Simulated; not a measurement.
# Bi2Li2F8, a composed functional: a self-consistent calculation at fixed positions

Program: an electronic-structure code (development build), plane waves with its own PAW datasets. The cell is a known structure type with other elements put in, at an estimated volume, with no exact symmetry. It was generated, and needn't be a real material.

## Input

Lengths are in Å, energies in eV and positions fractional. Keys for the starting density, mixing and convergence are left out.

```yaml
crystal:
  lattice:
    - [0.00077743, 5.36551591, -0.0003047]
    - [5.36311881, 0.00077743, 0.00026826]
    - [2.68166266, 2.68347263, -5.72719525]
  atoms:
    - { symbol: Bi, position: [0.987962, 0.982355, 0.009292] }
    - { symbol: Bi, position: [0.746547, 0.269885, 0.501503] }
    - { symbol: Li, position: [0.474786, 0.475911, 0.995867] }
    - { symbol: Li, position: [0.22758, 0.70996, 0.512864] }
    - { symbol: F, position: [0.342503, 0.401245, 0.654705] }
    - { symbol: F, position: [0.131549, 0.249783, 0.178377] }
    - { symbol: F, position: [0.030422, 0.952989, 0.653726] }
    - { symbol: F, position: [0.702131, 0.594945, 0.152611] }
    - { symbol: F, position: [0.433455, 0.838344, 0.859795] }
    - { symbol: F, position: [0.596908, 0.012287, 0.345517] }
    - { symbol: F, position: [0.732164, 0.284949, 0.82071] }
    - { symbol: F, position: [0.030482, 0.644001, 0.342114] }
kpoints:
  mp_grid: { grid: [4, 4, 3], shift: [0.0, 0.0, 0.5] }
magnetization:
  spin_polarized: false
scf:
  occupations: { method: fermi_dirac }
  lower_state_search: "off"
hamiltonian:
  pseudopotentials: { kind: paw }
  xc: { exchange: { rpw86: 0.27, slater: 0.73 }, correlation: lda }
basis:
  ecutwfc: 420
```

## Result

- Free energy: -31271.1897 eV per cell, -2605.9325 eV per atom (its zero depends on the PAW datasets)
- Energy extrapolated to zero smearing: -31271.1897 eV per cell
- Valence electrons: 92
- k-points at the start of the run: 26
- Spin: not polarised

Electrons near each atom are the smooth valence density's integral over a sphere (radii in Å: Bi 1.40, Li 1.40, F 0.96). The spheres may overlap, only waves up to 11 Å⁻¹ are summed, and the values aren't ionic charges.

| Atom | Electrons |
|---|---|
| Bi 1 | 12.43 |
| Bi 2 | 12.61 |
| Li 3 | 3.48 |
| Li 4 | 3.41 |
| F 5 | 6.70 |
| F 6 | 6.69 |
| F 7 | 6.67 |
| F 8 | 6.69 |
| F 9 | 6.67 |
| F 10 | 6.66 |
| F 11 | 6.71 |
| F 12 | 6.73 |

Long-wave Fourier components of the smooth valence density, as the integral over the cell of the density times exp(-iG·r), in electrons:

| h k l | d, Å | Re | Im |
|---|---|---|---|
| 0 0 1 | 5.727 | -1.16 | -0.68 |
| 1 0 1 | 4.859 | 7.94 | -10.4 |
| 1 0 0 | 4.859 | 8.43 | 10.3 |
| 0 1 0 | 4.857 | 6.91 | -8.84 |
| 0 1 1 | 4.857 | 11.0 | 12.0 |
| 1 1 1 | 3.794 | -1.17 | 5.42 |
| 1 -1 0 | 3.793 | -0.23 | -1.17 |
| 1 1 2 | 3.163 | 16.2 | -2.34 |
| 1 1 0 | 3.163 | 17.3 | 1.34 |
| 1 -1 1 | 3.162 | 17.9 | 1.99 |
| 1 -1 -1 | 3.162 | 18.9 | 2.76 |
| 1 0 2 | 3.111 | -3.35 | -4.02 |
| 1 0 -1 | 3.111 | -2.57 | 4.20 |
| 0 1 -1 | 3.111 | 1.16 | 2.30 |

This state isn't known to be the ground state.
